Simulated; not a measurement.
# F6VHf, r2SCAN with spin-orbit coupling: a self-consistent calculation at fixed positions

Program: an electronic-structure code (development build), plane waves with its own PAW datasets. The cell matches entry 1532184 of the Crystallography Open Database, at 0.988 times its volume per atom.

## Input

Lengths are in Å, energies in eV and positions fractional. Keys for the starting density, mixing and convergence are left out.

```yaml
crystal:
  lattice:
    - [0.0, 4.004444, 4.004444]
    - [4.004444, 0.0, 4.004444]
    - [4.004444, 4.004444, 0.0]
  atoms:
    - { symbol: F, position: [0.24491, 0.24491, 0.75509] }
    - { symbol: F, position: [0.75509, 0.75509, 0.24491] }
    - { symbol: F, position: [0.75509, 0.24491, 0.24491] }
    - { symbol: F, position: [0.24491, 0.75509, 0.75509] }
    - { symbol: F, position: [0.24491, 0.75509, 0.24491] }
    - { symbol: F, position: [0.75509, 0.24491, 0.75509] }
    - { symbol: V, position: [0.5, 0.5, 0.5], spin: 2, spin_axis: [0.70711, 0.70711, 0.0] }
    - { symbol: Hf, position: [0.0, 0.0, 0.0] }
kpoints:
  mp_grid: { grid: [4, 4, 4], shift: [0.0, 0.0, 0.0] }
magnetization:
  noncollinear: true
  spin_orbit: true
scf:
  occupations: { method: fermi_dirac }
hamiltonian:
  pseudopotentials: { kind: paw_fr }
  xc: r2scan
basis:
  ecutwfc: 500
```

## Result

- Free energy: -23493.9611 eV per cell, -2936.7451 eV per atom (its zero depends on the PAW datasets)
- Energy extrapolated to zero smearing: -23493.9611 eV per cell
- Valence electrons: 81
- k-points at the start of the run: 18
- Spin: spinor wavefunctions
- Total spin moment of the cell: about (2.1, 2.1, 0.0) μB

Electrons near each atom are the smooth valence density's integral over a sphere (radii in Å: F 0.96, V 1.40, Hf 1.40). The spheres may overlap, only waves up to 11 Å⁻¹ are summed, and the values aren't ionic charges. The spin moments are the program's own, under a smooth weight round each atom that overlaps its neighbours', so an atom can show some of a neighbour's spin and they needn't add up to the total.

| Atom | Electrons | Spin moment (x, y, z), μB |
|---|---|---|
| F 1 | 6.81 | 0.08, 0.08, 0.00 |
| F 2 | 6.81 | 0.08, 0.08, 0.00 |
| F 3 | 6.81 | 0.08, 0.08, 0.00 |
| F 4 | 6.81 | 0.08, 0.08, 0.00 |
| F 5 | 6.81 | 0.08, 0.08, 0.00 |
| F 6 | 6.81 | 0.08, 0.08, 0.00 |
| V 7 | 12.36 | 1.72, 1.72, 0.00 |
| Hf 8 | 24.76 | 0.02, 0.02, 0.00 |

Long-wave Fourier components of the smooth valence density, as its integral over the cell times exp(-iG·r), in electrons:

| h k l | d, Å | Re | Im |
|---|---|---|---|
| 0 0 1 | 4.624 | 12.0 | 0.00 |
| 0 1 0 | 4.624 | 12.0 | 0.00 |
| 1 0 0 | 4.624 | 12.0 | 0.00 |
| 1 1 1 | 4.624 | 12.0 | 0.00 |
| 0 1 1 | 4.004 | 42.1 | 0.00 |
| 1 0 1 | 4.004 | 42.1 | 0.00 |
| 1 1 0 | 4.004 | 42.1 | 0.00 |
| 0 1 -1 | 2.832 | 14.1 | 0.00 |
| 1 0 -1 | 2.832 | 14.1 | 0.00 |
| 1 1 2 | 2.832 | 14.1 | 0.00 |
| 1 2 1 | 2.832 | 14.1 | 0.00 |
| 1 -1 0 | 2.832 | 14.1 | 0.00 |
| 2 1 1 | 2.832 | 14.1 | 0.00 |
| 0 1 2 | 2.415 | 7.37 | 0.00 |

This state isn't known to be the ground state.
